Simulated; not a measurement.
# Sb2Ni2Nd, r2SCAN: a self-consistent calculation at fixed positions

Program: an electronic-structure code (development build), plane waves with its own PAW datasets. The cell is a known structure type with other elements put in, at an estimated volume. It was generated, and needn't be a real material.

## Input

Lengths are in Å, energies in eV and positions fractional. Keys for the starting density, mixing and convergence are left out.

```yaml
crystal:
  lattice:
    - [0.0, 4.25075344, 0.0]
    - [4.25075344, 0.0, 0.0]
    - [2.12537672, 2.12537672, -4.89220679]
  atoms:
    - { symbol: Sb, position: [0.375, 0.375, 0.25] }
    - { symbol: Sb, position: [0.625, 0.625, 0.75] }
    - { symbol: Ni, position: [0.75, 0.25, 0.5] }
    - { symbol: Ni, position: [0.25, 0.75, 0.5] }
    - { symbol: Nd, position: [0.0, 0.0, 0.0] }
kpoints:
  mp_grid: { grid: [5, 5, 4], shift: [0.5, 0.5, 0.5] }
magnetization:
  spin_polarized: false
scf:
  occupations: { method: fermi_dirac, width: 0.1383 }
  lower_state_search: standard
hamiltonian:
  pseudopotentials: { kind: paw }
  xc: r2scan
basis:
  ecutwfc: 500
```

## Result

- Free energy: -32033.5587 eV per cell, -6406.7117 eV per atom (its zero depends on the PAW datasets)
- Energy extrapolated to zero smearing: -32033.2647 eV per cell
- Valence electrons: 80
- k-points at the start of the run: 50 (the crystal's symmetry wasn't imposed)
- Spin: not polarised

Electrons near each atom are the smooth valence density's integral over a sphere (radii in Å: Sb 1.40, Ni 1.38, Nd 1.40). The spheres may overlap, only waves up to 11 Å⁻¹ are summed, and the values aren't ionic charges.

| Atom | Electrons |
|---|---|
| Sb 1 | 13.69 |
| Sb 2 | 13.69 |
| Ni 3 | 18.05 |
| Ni 4 | 18.05 |
| Nd 5 | 11.62 |

Long-wave Fourier components of the smooth valence density, as its integral over the cell times exp(-iG·r), in electrons:

| h k l | d, Å | Re | Im |
|---|---|---|---|
| 0 0 1 | 4.892 | -22.1 | 0.00 |
| 0 1 0 | 3.899 | -6.51 | 0.00 |
| 0 1 1 | 3.899 | -6.51 | 0.00 |
| 1 0 0 | 3.899 | -6.51 | 0.00 |
| 1 0 1 | 3.899 | -6.51 | 0.00 |
| 1 1 1 | 3.006 | -3.13 | 0.00 |
| 1 -1 0 | 3.006 | -3.13 | 0.00 |
| 0 1 2 | 2.588 | 16.3 | 0.00 |
| 0 1 -1 | 2.588 | 16.3 | 0.00 |
| 1 0 2 | 2.588 | 16.3 | 0.00 |
| 1 0 -1 | 2.588 | 16.3 | 0.00 |
| 1 1 0 | 2.561 | 30.3 | 0.00 |
| 1 1 2 | 2.561 | 30.3 | 0.00 |
| 1 -1 1 | 2.561 | 30.3 | 0.00 |

This state isn't known to be the ground state.
